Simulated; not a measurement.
# O18Ba6Mo3Co3, r2SCAN: a self-consistent calculation at fixed positions

Program: an electronic-structure code (development build), plane waves with its own PAW datasets. The cell is a slab in vacuum. It was generated, and needn't be a real material.

## Input

Lengths are in Å, energies in eV and positions fractional. Keys for the starting density, mixing and convergence are left out.

```yaml
crystal:
  lattice:
    - [5.810566, 0.0, 0.0]
    - [2.819544, 4.874157, 0.0]
    - [0.0, 0.0, 24.144393]
  atoms:
    - { symbol: O, position: [0.289174, 0.298699, 0.021867] }
    - { symbol: O, position: [0.603204, 0.62108, 0.215883] }
    - { symbol: O, position: [0.931274, 0.926182, 0.412054] }
    - { symbol: O, position: [0.938476, 0.460833, 0.125258] }
    - { symbol: O, position: [0.26561, 0.782671, 0.318739] }
    - { symbol: O, position: [0.557595, 0.118938, 0.512212] }
    - { symbol: O, position: [0.937757, 0.949343, 0.124976] }
    - { symbol: O, position: [0.252203, 0.269477, 0.319607] }
    - { symbol: O, position: [0.566704, 0.580836, 0.513997] }
    - { symbol: O, position: [0.302829, 0.777596, 0.022954] }
    - { symbol: O, position: [0.618454, 0.097418, 0.215255] }
    - { symbol: O, position: [0.924003, 0.414816, 0.410271] }
    - { symbol: O, position: [0.46594, 0.935702, 0.124113] }
    - { symbol: O, position: [0.775888, 0.271394, 0.319786] }
    - { symbol: O, position: [0.078423, 0.592524, 0.513386] }
    - { symbol: O, position: [0.777228, 0.297807, 0.025959] }
    - { symbol: O, position: [0.091489, 0.613986, 0.217856] }
    - { symbol: O, position: [0.407035, 0.953693, 0.411188] }
    - { symbol: Ba, position: [0.449503, 0.456344, 0.119988] }
    - { symbol: Ba, position: [0.760025, 0.779081, 0.317977] }
    - { symbol: Ba, position: [0.076125, 0.09658, 0.509783] }
    - { symbol: Ba, position: [0.78412, 0.806026, 0.02505] }
    - { symbol: Ba, position: [0.108972, 0.103889, 0.221628] }
    - { symbol: Ba, position: [0.418815, 0.424708, 0.413597] }
    - { symbol: Mo, position: [0.774867, 0.781058, 0.173206] }
    - { symbol: Mo, position: [0.089813, 0.108304, 0.366283] }
    - { symbol: Mo, position: [0.394237, 0.431151, 0.559489] }
    - { symbol: Co, position: [0.119271, 0.129301, 0.071501] }
    - { symbol: Co, position: [0.433059, 0.439551, 0.268232] }
    - { symbol: Co, position: [0.747318, 0.772628, 0.462019] }
kpoints:
  mp_grid: { grid: [4, 4, 1], shift: [0.0, 0.0, 0.0] }
magnetization:
  spin_polarized: false
scf:
  occupations: { method: fermi_dirac }
  lower_state_search: "off"
hamiltonian:
  pseudopotentials: { kind: paw }
  xc: r2scan
basis:
  ecutwfc: 500
```

## Result

- Free energy: -76329.6921 eV per cell, -2544.3231 eV per atom (its zero depends on the PAW datasets)
- Energy extrapolated to zero smearing: -76329.2381 eV per cell
- Valence electrons: 261
- k-points at the start of the run: 10
- Spin: not polarised

Electrons near each atom are the smooth valence density's integral over a sphere (radii in Å: O 0.95, Ba 1.40, Mo 1.40, Co 1.39). The spheres may overlap, only waves up to 11 Å⁻¹ are summed, and the values aren't ionic charges.

| Atom | Electrons |
|---|---|
| O 1 | 5.42 |
| O 2 | 5.72 |
| O 3 | 5.71 |
| O 4 | 5.71 |
| O 5 | 5.72 |
| O 6 | 5.68 |
| O 7 | 5.68 |
| O 8 | 5.72 |
| O 9 | 5.65 |
| O 10 | 5.40 |
| O 11 | 5.77 |
| O 12 | 5.78 |
| O 13 | 5.70 |
| O 14 | 5.72 |
| O 15 | 5.67 |
| O 16 | 5.44 |
| O 17 | 5.73 |
| O 18 | 5.74 |
| Ba 19 | 7.39 |
| Ba 20 | 7.39 |
| Ba 21 | 7.36 |
| Ba 22 | 7.32 |
| Ba 23 | 7.39 |
| Ba 24 | 7.40 |
| Mo 25 | 13.60 |
| Mo 26 | 13.62 |
| Mo 27 | 12.94 |
| Co 28 | 16.49 |
| Co 29 | 16.44 |
| Co 30 | 16.50 |

Long-wave Fourier components of the smooth valence density, as its integral over the cell times exp(-iG·r), in electrons:

| h k l | d, Å | Re | Im |
|---|---|---|---|
| 0 0 1 | 24.144 | -28.8 | -134 |
| 0 0 2 | 12.072 | 32.6 | -13.2 |
| 0 0 3 | 8.048 | -17.8 | -27.6 |
| 0 0 4 | 6.036 | 22.3 | -21.6 |
| 1 0 0 | 5.030 | -1.21 | -2.90 |
| 1 1 0 | 4.952 | -5.37 | 1.31 |
| 1 0 1 | 4.924 | 13.9 | -7.58 |
| 1 0 -1 | 4.924 | 10.2 | -0.60 |
| 0 1 0 | 4.874 | -0.52 | -2.81 |
| 1 1 1 | 4.851 | -3.35 | -13.2 |
| 1 1 -1 | 4.851 | 5.10 | -17.4 |
| 0 0 5 | 4.829 | -7.20 | -9.74 |
| 0 1 1 | 4.778 | 12.4 | -10.1 |
| 0 1 -1 | 4.778 | 12.0 | -1.51 |

This state isn't known to be the ground state.
